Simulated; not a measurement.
# O4BrBi2, a composed functional: a self-consistent calculation at fixed positions

Program: an electronic-structure code (development build), plane waves with its own PAW datasets. The cell is a crystal's, with a point defect. It was generated, and needn't be a real material.

## Input

Lengths are in Å, energies in eV and positions fractional. Keys for the starting density, mixing and convergence are left out.

```yaml
crystal:
  lattice:
    - [3.879815, -0.005064, -0.011987]
    - [-0.005064, 3.876279, 0.0032]
    - [-0.02822, 0.007535, 9.15342]
  atoms:
    - { symbol: O, position: [0.513024, 0.989873, 0.850765] }
    - { symbol: O, position: [0.019811, 0.550186, 0.860666] }
    - { symbol: O, position: [0.524684, 0.0901, 0.159953] }
    - { symbol: O, position: [0.989282, 0.482774, 0.121847] }
    - { symbol: Br, position: [0.983571, 0.971724, 0.496414] }
    - { symbol: Bi, position: [0.56474, 0.533346, 0.720311] }
    - { symbol: Bi, position: [0.496406, 0.500873, 0.270605] }
kpoints:
  mp_grid: { grid: [5, 5, 2], shift: [0.0, 0.5, 0.5] }
magnetization:
  spin_polarized: false
scf:
  occupations: { method: gaussian, width: 0.077 }
  lower_state_search: "off"
hamiltonian:
  pseudopotentials: { kind: paw }
  xc: { exchange: { rpbe: 0.43, b88: 0.57 }, correlation: pbe }
basis:
  ecutwfc: 420
```

## Result

- Free energy: -29915.6199 eV per cell, -4273.6600 eV per atom (its zero depends on the PAW datasets)
- Energy extrapolated to zero smearing: -29915.6078 eV per cell
- Valence electrons: 61
- k-points at the start of the run: 25
- Spin: not polarised

Electrons near each atom are the smooth valence density's integral over a sphere (radii in Å: O 0.95, Br 1.40, Bi 1.40). The spheres may overlap, only waves up to 11 Å⁻¹ are summed, and the values aren't ionic charges.

| Atom | Electrons |
|---|---|
| O 1 | 5.40 |
| O 2 | 5.36 |
| O 3 | 5.56 |
| O 4 | 5.32 |
| Br 5 | 6.08 |
| Bi 6 | 12.70 |
| Bi 7 | 12.92 |

Long-wave Fourier components of the smooth valence density, as its integral over the cell times exp(-iG·r), in electrons:

| h k l | d, Å | Re | Im |
|---|---|---|---|
| 0 0 1 | 9.153 | 3.98 | -0.05 |
| 0 0 2 | 4.577 | -20.2 | -0.78 |
| 1 0 0 | 3.880 | -14.6 | 4.96 |
| 0 1 0 | 3.876 | -15.5 | 1.47 |
| 1 0 -1 | 3.580 | 2.96 | -1.82 |
| 0 1 1 | 3.571 | -7.70 | -1.31 |
| 0 1 -1 | 3.567 | 3.68 | -2.13 |
| 1 0 1 | 3.564 | -2.48 | 0.68 |
| 0 0 3 | 3.051 | -10.9 | 0.18 |
| 1 0 -2 | 2.969 | 17.2 | -3.08 |
| 0 1 2 | 2.960 | 11.2 | 1.52 |
| 0 1 -2 | 2.955 | 18.6 | -2.34 |
| 1 0 2 | 2.950 | 21.6 | -2.23 |
| 1 -1 0 | 2.746 | 0.49 | -3.01 |

This state isn't known to be the ground state.
